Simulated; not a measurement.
# Pb2Cs2Mg4Br2, PBEsol with spin-orbit coupling: a self-consistent calculation at fixed positions

Program: an electronic-structure code (development build), plane waves with its own PAW datasets. The cell is a known structure type with other elements put in, at an estimated volume. It was generated, and needn't be a real material.

## Input

Lengths are in Å, energies in eV and positions fractional. Keys for the starting density, mixing and convergence are left out.

```yaml
crystal:
  lattice:
    - [5.152804, 0.0, 0.0]
    - [0.0, 13.906657, 0.0]
    - [-0.186545, 0.0, 4.68133]
  atoms:
    - { symbol: Pb, position: [0.0, 0.0, 0.5] }
    - { symbol: Pb, position: [0.0, 0.5, 0.5] }
    - { symbol: Cs, position: [0.35556, 0.25, 0.48626] }
    - { symbol: Cs, position: [0.64444, 0.75, 0.51374] }
    - { symbol: Mg, position: [0.99848, 0.14368, 0.00569] }
    - { symbol: Mg, position: [0.00152, 0.64368, 0.99431] }
    - { symbol: Mg, position: [0.00152, 0.85632, 0.99431] }
    - { symbol: Mg, position: [0.99848, 0.35632, 0.00569] }
    - { symbol: Br, position: [0.5, 0.0, 0.5] }
    - { symbol: Br, position: [0.5, 0.5, 0.5] }
kpoints:
  mp_grid: { grid: [4, 2, 4], shift: [0.5, 0.5, 0.0] }
magnetization:
  noncollinear: true
  spin_orbit: true
scf:
  occupations: { method: fermi_dirac }
hamiltonian:
  pseudopotentials: { kind: paw_fr }
  xc: pbesol
basis:
  ecutwfc: 420
```

## Result

- Free energy: -47886.0109 eV per cell, -4788.6011 eV per atom (its zero depends on the PAW datasets)
- Energy extrapolated to zero smearing: -47885.9521 eV per cell
- Valence electrons: 100
- k-points at the start of the run: 8
- Spin: spinor wavefunctions, with every site's spin moment under 0.01 μB

Electrons near each atom are the smooth valence density's integral over a sphere (radii in Å: Pb 1.40, Cs 1.40, Mg 1.40, Br 1.40). The spheres may overlap, only waves up to 11 Å⁻¹ are summed, and the values aren't ionic charges.

| Atom | Electrons |
|---|---|
| Pb 1 | 12.26 |
| Pb 2 | 12.26 |
| Cs 3 | 6.72 |
| Cs 4 | 6.72 |
| Mg 5 | 8.83 |
| Mg 6 | 8.83 |
| Mg 7 | 8.83 |
| Mg 8 | 8.83 |
| Br 9 | 6.24 |
| Br 10 | 6.24 |

Long-wave Fourier components of the smooth valence density, as its integral over the cell times exp(-iG·r), in electrons:

| h k l | d, Å | Re | Im |
|---|---|---|---|
| 0 2 0 | 6.953 | 13.9 | 0.00 |
| 1 0 0 | 5.149 | 39.0 | 0.00 |
| 1 1 0 | 4.828 | -8.59 | 0.00 |
| 1 -1 0 | 4.828 | 8.59 | 0.00 |
| 0 0 1 | 4.681 | -8.60 | 0.00 |
| 0 1 1 | 4.437 | -1.80 | 0.00 |
| 0 1 -1 | 4.437 | 1.80 | 0.00 |
| 1 2 0 | 4.138 | 9.19 | 0.00 |
| 1 -2 0 | 4.138 | 9.19 | 0.00 |
| 0 2 1 | 3.883 | -25.5 | 0.00 |
| 0 2 -1 | 3.883 | -25.5 | 0.00 |
| 1 0 -1 | 3.534 | 25.6 | 0.00 |
| 0 4 0 | 3.477 | 5.69 | 0.00 |
| 1 3 0 | 3.445 | 6.04 | 0.00 |

This state isn't known to be the ground state.
